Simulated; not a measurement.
# Al2P2O8, RPBE: a self-consistent calculation at fixed positions

Program: an electronic-structure code (development build), plane waves with its own PAW datasets. The cell is a slab in vacuum. It was generated, and needn't be a real material.

## Input

Lengths are in Å, energies in eV and positions fractional. Keys for the starting density, mixing and convergence are left out.

```yaml
crystal:
  lattice:
    - [5.211158, 0.0, 0.0]
    - [-2.585431, -4.543387, 0.0]
    - [0.0, 0.0, 25.14551038]
  atoms:
    - { symbol: Al, position: [0.644303, 0.351225, 0.53646065] }
    - { symbol: Al, position: [0.379092, 0.647354, 0.36560557] }
    - { symbol: P, position: [0.713164, 0.327631, 0.66196749] }
    - { symbol: P, position: [0.287791, 0.67659, 0.4950289] }
    - { symbol: O, position: [0.679083, 0.323615, 0.60305491] }
    - { symbol: O, position: [0.331479, 0.670531, 0.43391721] }
    - { symbol: O, position: [0.972342, 0.554164, 0.50662012] }
    - { symbol: O, position: [0.015661, 0.447443, 0.33803251] }
    - { symbol: O, position: [0.443969, 0.00546, 0.51075943] }
    - { symbol: O, position: [0.553766, 0.978827, 0.34157742] }
    - { symbol: O, position: [0.445653, 0.530453, 0.52048641] }
    - { symbol: O, position: [0.578217, 0.484087, 0.35085685] }
kpoints:
  mp_grid: { grid: [4, 4, 1], shift: [0.0, 0.5, 0.0] }
magnetization:
  spin_polarized: false
scf:
  occupations: { method: fermi_dirac }
  lower_state_search: "off"
hamiltonian:
  pseudopotentials: { kind: paw }
  xc: rpbe
efield:
  axis: 3
  dipole_correction: true
  amplitude: -0.029
basis:
  ecutwfc: 420
```

## Result

- Free energy: -7147.2061 eV per cell, -595.6005 eV per atom (its zero depends on the PAW datasets)
- Energy extrapolated to zero smearing: -7146.9969 eV per cell
- Valence electrons: 64
- k-points at the start of the run: 8
- Spin: not polarised

Electrons near each atom are the smooth valence density's integral over a sphere (radii in Å: Al 1.40, P 1.39, O 0.95). The spheres may overlap, only waves up to 11 Å⁻¹ are summed, and the values aren't ionic charges.

| Atom | Electrons |
|---|---|
| Al 1 | 4.89 |
| Al 2 | 5.04 |
| P 3 | 5.49 |
| P 4 | 10.09 |
| O 5 | 5.99 |
| O 6 | 5.96 |
| O 7 | 6.10 |
| O 8 | 5.31 |
| O 9 | 6.01 |
| O 10 | 5.43 |
| O 11 | 6.02 |
| O 12 | 5.40 |

Long-wave Fourier components of the smooth valence density, as its integral over the cell times exp(-iG·r), in electrons:

| h k l | d, Å | Re | Im |
|---|---|---|---|
| 0 0 1 | 25.145 | -50.2 | -9.90 |
| 0 0 2 | 12.573 | 20.8 | 9.87 |
| 0 0 3 | 8.382 | 0.57 | 0.76 |
| 0 0 4 | 6.286 | -0.23 | -12.7 |
| 0 0 5 | 5.029 | -14.5 | 15.5 |
| 0 1 0 | 4.543 | -19.0 | 0.96 |
| 1 0 0 | 4.529 | -17.3 | 1.40 |
| 1 -1 0 | 4.512 | -21.1 | -0.05 |
| 0 1 1 | 4.471 | 21.6 | -0.80 |
| 0 1 -1 | 4.471 | 8.62 | -5.52 |
| 1 0 1 | 4.457 | 9.36 | 4.17 |
| 1 0 -1 | 4.457 | 18.8 | -0.47 |
| 1 -1 1 | 4.441 | 24.9 | 1.91 |
| 1 -1 -1 | 4.441 | 7.82 | -1.97 |

This state isn't known to be the ground state.
